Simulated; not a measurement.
# PdTlSe2, PBE: a self-consistent calculation at fixed positions

Program: an electronic-structure code (development build), plane waves with its own PAW datasets. The cell is a known structure type with other elements put in, then strained and with its atoms displaced. It was generated, and needn't be a real material.

## Input

Lengths are in Å, energies in eV and positions fractional. Keys for the starting density, mixing and convergence are left out.

```yaml
crystal:
  lattice:
    - [0.004237, -1.96973, 3.152391]
    - [0.92839, -1.831371, -3.212596]
    - [7.170937, -0.120438, -0.062534]
  atoms:
    - { symbol: Pd, position: [0.496922, 0.991814, 0.505492] }
    - { symbol: Tl, position: [0.986806, 0.990166, 0.99951] }
    - { symbol: Se, position: [0.782966, 0.544469, 0.692369] }
    - { symbol: Se, position: [0.230909, 0.483336, 0.306642] }
kpoints:
  mp_grid: { grid: [6, 6, 3], shift: [0.0, 0.0, 0.0] }
magnetization:
  spin_polarized: false
scf:
  occupations: { method: fermi_dirac }
  lower_state_search: "off"
hamiltonian:
  pseudopotentials: { kind: paw }
  xc: pbe
basis:
  ecutwfc: 420
```

## Result

- Free energy: -29356.2083 eV per cell, -7339.0521 eV per atom (its zero depends on the PAW datasets)
- Energy extrapolated to zero smearing: -29356.1721 eV per cell
- Valence electrons: 63
- k-points at the start of the run: 56
- Spin: not polarised

Electrons near each atom are the smooth valence density's integral over a sphere (radii in Å: Pd 1.40, Tl 1.40, Se 1.40). The spheres may overlap, only waves up to 11 Å⁻¹ are summed, and the values aren't ionic charges.

| Atom | Electrons |
|---|---|
| Pd 1 | 17.41 |
| Tl 2 | 11.25 |
| Se 3 | 15.04 |
| Se 4 | 15.00 |

Long-wave Fourier components of the smooth valence density, as its integral over the cell times exp(-iG·r), in electrons:

| h k l | d, Å | Re | Im |
|---|---|---|---|
| 0 0 1 | 6.858 | -15.5 | 0.56 |
| 0 0 2 | 3.429 | 2.81 | -0.94 |
| 0 1 1 | 3.328 | -1.08 | -0.04 |
| 1 0 0 | 3.268 | -1.16 | 0.22 |
| 0 1 0 | 3.237 | -2.53 | 3.04 |
| 1 -1 0 | 3.179 | -4.17 | 0.57 |
| 1 0 1 | 3.127 | -2.66 | 1.32 |
| 1 -1 -1 | 3.064 | -1.91 | -0.69 |
| 1 0 -1 | 2.800 | 35.3 | 0.27 |
| 0 1 2 | 2.798 | 35.2 | -1.21 |
| 1 -1 1 | 2.732 | 35.7 | 0.31 |
| 0 1 -1 | 2.644 | 5.90 | -1.50 |
| 1 0 2 | 2.553 | 5.77 | 0.62 |
| 1 -1 -2 | 2.527 | 7.85 | 0.18 |

This state isn't known to be the ground state.
